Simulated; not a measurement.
# MnPd3, a composed functional: a self-consistent calculation at fixed positions

Program: an electronic-structure code (development build), plane waves with its own PAW datasets. The cell is a known structure type with other elements put in, then strained and with its atoms displaced. It was generated, and needn't be a real material.

## Input

Lengths are in Å, energies in eV and positions fractional. Keys for the starting density, mixing and convergence are left out.

```yaml
crystal:
  lattice:
    - [3.722076, -0.015377, -0.001855]
    - [-0.015377, 3.680796, 0.012546]
    - [-0.001855, 0.012546, 3.712769]
  atoms:
    - { symbol: Mn, position: [0.012797, 0.013084, 0.97543] }
    - { symbol: Pd, position: [0.986054, 0.469324, 0.507269] }
    - { symbol: Pd, position: [0.505687, 0.984956, 0.489859] }
    - { symbol: Pd, position: [0.519184, 0.531254, 0.986209] }
kpoints:
  mp_grid: { grid: [5, 5, 5], shift: [0.5, 0.5, 0.5] }
magnetization:
  spin_polarized: false
scf:
  occupations: { method: fermi_dirac }
  lower_state_search: "off"
hamiltonian:
  pseudopotentials: { kind: paw }
  xc:
    exchange: { pbe: { weight: 1.0, kappa: 1.195, mu: 0.2325 } }
    correlation: pbe
basis:
  ecutwfc: 420
```

## Result

- Free energy: -24869.3583 eV per cell, -6217.3396 eV per atom (its zero depends on the PAW datasets)
- Energy extrapolated to zero smearing: -24869.2370 eV per cell
- Valence electrons: 69
- k-points at the start of the run: 63
- Spin: not polarised

Electrons near each atom are the smooth valence density's integral over a sphere (radii in Å: Mn 1.40, Pd 1.40). The spheres may overlap, only waves up to 11 Å⁻¹ are summed, and the values aren't ionic charges.

| Atom | Electrons |
|---|---|
| Mn 1 | 14.83 |
| Pd 2 | 17.76 |
| Pd 3 | 17.77 |
| Pd 4 | 17.76 |

Long-wave Fourier components of the smooth valence density, as its integral over the cell times exp(-iG·r), in electrons:

| h k l | d, Å | Re | Im |
|---|---|---|---|
| 1 0 0 | 3.722 | -1.76 | 2.33 |
| 0 0 1 | 3.713 | -1.91 | 2.72 |
| 0 1 0 | 3.681 | -1.34 | 0.35 |
| 1 0 -1 | 2.630 | -0.84 | -2.49 |
| 1 -1 0 | 2.628 | -0.73 | 3.24 |
| 1 0 1 | 2.627 | -0.86 | 0.92 |
| 0 1 1 | 2.623 | -0.79 | 1.71 |
| 1 1 0 | 2.606 | -1.04 | -8.19 |
| 0 1 -1 | 2.605 | -0.96 | 2.76 |
| 1 -1 -1 | 2.151 | 32.3 | -3.37 |
| 1 -1 1 | 2.139 | 32.0 | 0.79 |
| 1 1 1 | 2.137 | 31.8 | 0.96 |
| 1 1 -1 | 2.129 | 30.7 | -3.10 |
| 2 0 0 | 1.861 | 26.2 | -2.01 |

This state isn't known to be the ground state.
